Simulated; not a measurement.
# Sm3Pd3Hg3, r2SCAN: a self-consistent calculation at fixed positions

Program: an electronic-structure code (development build), plane waves with its own PAW datasets. The cell matches entry 1527555 of the Crystallography Open Database, at 1.017 times its volume per atom.

## Input

Lengths are in Å, energies in eV and positions fractional. Keys for the starting density, mixing and convergence are left out.

```yaml
crystal:
  lattice:
    - [3.858593, 6.683276, 0.0]
    - [-3.858593, 6.683276, 0.0]
    - [0.0, 0.0, 3.85809]
  atoms:
    - { symbol: Sm, position: [0.6, 0.4, 0.5] }
    - { symbol: Sm, position: [0.4, 0.0, 0.5] }
    - { symbol: Sm, position: [0.0, 0.6, 0.5] }
    - { symbol: Pd, position: [0.0, 0.0, 0.5] }
    - { symbol: Pd, position: [0.3333, 0.3334, 0.0] }
    - { symbol: Pd, position: [0.6667, 0.6666, 0.0] }
    - { symbol: Hg, position: [0.26, 0.74, 0.0] }
    - { symbol: Hg, position: [0.74, 0.0, 0.0] }
    - { symbol: Hg, position: [0.0, 0.26, 0.0] }
kpoints:
  mp_grid: { grid: [3, 3, 5], shift: [0.0, 0.0, 0.5] }
magnetization:
  spin_polarized: false
scf:
  occupations: { method: cold, width: 0.0492 }
hamiltonian:
  pseudopotentials: { kind: paw }
  xc: r2scan
basis:
  ecutwfc: 500
```

## Result

- Free energy: -87206.5319 eV per cell, -9689.6147 eV per atom (its zero depends on the PAW datasets)
- Energy extrapolated to zero smearing: -87206.5461 eV per cell
- Valence electrons: 162
- k-points at the start of the run: 23 (the crystal's symmetry wasn't imposed)
- Spin: not polarised

Electrons near each atom are the smooth valence density's integral over a sphere (radii in Å: Sm 1.40, Pd 1.40, Hg 1.40). The spheres may overlap, only waves up to 11 Å⁻¹ are summed, and the values aren't ionic charges.

| Atom | Electrons |
|---|---|
| Sm 1 | 13.71 |
| Sm 2 | 13.71 |
| Sm 3 | 13.71 |
| Pd 4 | 17.40 |
| Pd 5 | 17.38 |
| Pd 6 | 17.38 |
| Hg 7 | 18.73 |
| Hg 8 | 18.73 |
| Hg 9 | 18.73 |

Long-wave Fourier components of the smooth valence density, as its integral over the cell times exp(-iG·r), in electrons:

| h k l | d, Å | Re | Im |
|---|---|---|---|
| 0 1 0 | 6.683 | 7.24 | 0.00 |
| 1 0 0 | 6.683 | 7.26 | 0.00 |
| 1 1 0 | 6.683 | 7.26 | 0.00 |
| 1 -1 0 | 3.859 | 10.7 | 8.96 |
| 1 2 0 | 3.859 | 10.7 | 8.96 |
| 2 1 0 | 3.859 | 10.7 | -8.97 |
| 0 0 1 | 3.858 | 26.5 | 0.00 |
| 0 2 0 | 3.342 | 2.10 | 0.00 |
| 2 0 0 | 3.342 | 2.07 | 0.00 |
| 2 2 0 | 3.342 | 2.07 | 0.00 |
| 0 1 1 | 3.341 | -7.59 | 0.00 |
| 0 1 -1 | 3.341 | -7.59 | 0.00 |
| 1 0 1 | 3.341 | -7.57 | -0.01 |
| 1 0 -1 | 3.341 | -7.58 | 0.00 |

This state isn't known to be the ground state.
